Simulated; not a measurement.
# OH2, r2SCAN: a self-consistent calculation at fixed positions

Program: an electronic-structure code (development build), plane waves with its own PAW datasets. The system is an isolated atom, molecule or cluster in a periodic box.

## Input

Lengths are in Å, energies in eV and positions fractional. Keys for the starting density, mixing and convergence are left out.

```yaml
crystal:
  lattice:
    - [8.784165, 0.0, 0.0]
    - [0.0, 8.475579, 0.0]
    - [0.0, 0.0, 8.424541]
  atoms:
    - { symbol: O, position: [0.521877887, 0.503732192, 0.548674313] }
    - { symbol: H, position: [0.43284837, 0.448607882, 0.517786258] }
    - { symbol: H, position: [0.56715163, 0.551392118, 0.451325687] }
kpoints:
  mp_grid: { grid: [1, 1, 1], shift: [0.0, 0.0, 0.0] }
magnetization:
  spin_polarized: false
scf:
  occupations: { method: fixed }
  lower_state_search: "off"
hamiltonian:
  pseudopotentials: { kind: paw }
  xc: r2scan
basis:
  ecutwfc: 500
```

## Result

- Free energy: -600.3281 eV per cell, -200.1094 eV per atom (its zero depends on the PAW datasets)
- Valence electrons: 8
- k-points at the start of the run: 1
- Spin: not polarised

Electrons near each atom are the smooth valence density's integral over a sphere (radii in Å: O 0.95, H 0.66). The spheres may overlap, only waves up to 11 Å⁻¹ are summed, and the values aren't ionic charges.

| Atom | Electrons |
|---|---|
| O 1 | 5.97 |
| H 2 | 1.11 |
| H 3 | 0.98 |

Long-wave Fourier components of the smooth valence density, as its integral over the cell times exp(-iG·r), in electrons:

| h k l | d, Å | Re | Im |
|---|---|---|---|
| 1 0 0 | 8.784 | -7.48 | 0.87 |
| 0 1 0 | 8.476 | -7.53 | 0.15 |
| 0 0 1 | 8.425 | -7.28 | 1.78 |
| 1 1 0 | 6.099 | 6.93 | -0.97 |
| 1 -1 0 | 6.099 | 7.17 | -0.68 |
| 1 0 1 | 6.080 | 6.65 | -2.47 |
| 1 0 -1 | 6.080 | 6.98 | 0.91 |
| 0 1 1 | 5.975 | 6.88 | -1.82 |
| 0 1 -1 | 5.975 | 6.85 | 1.57 |
| 1 1 1 | 4.940 | -6.17 | 2.49 |
| 1 1 -1 | 4.940 | -6.47 | -0.76 |
| 1 -1 1 | 4.940 | -6.38 | 2.22 |
| 1 -1 -1 | 4.940 | -6.72 | -0.98 |
| 2 0 0 | 4.392 | 6.14 | -1.51 |

This state isn't known to be the ground state.
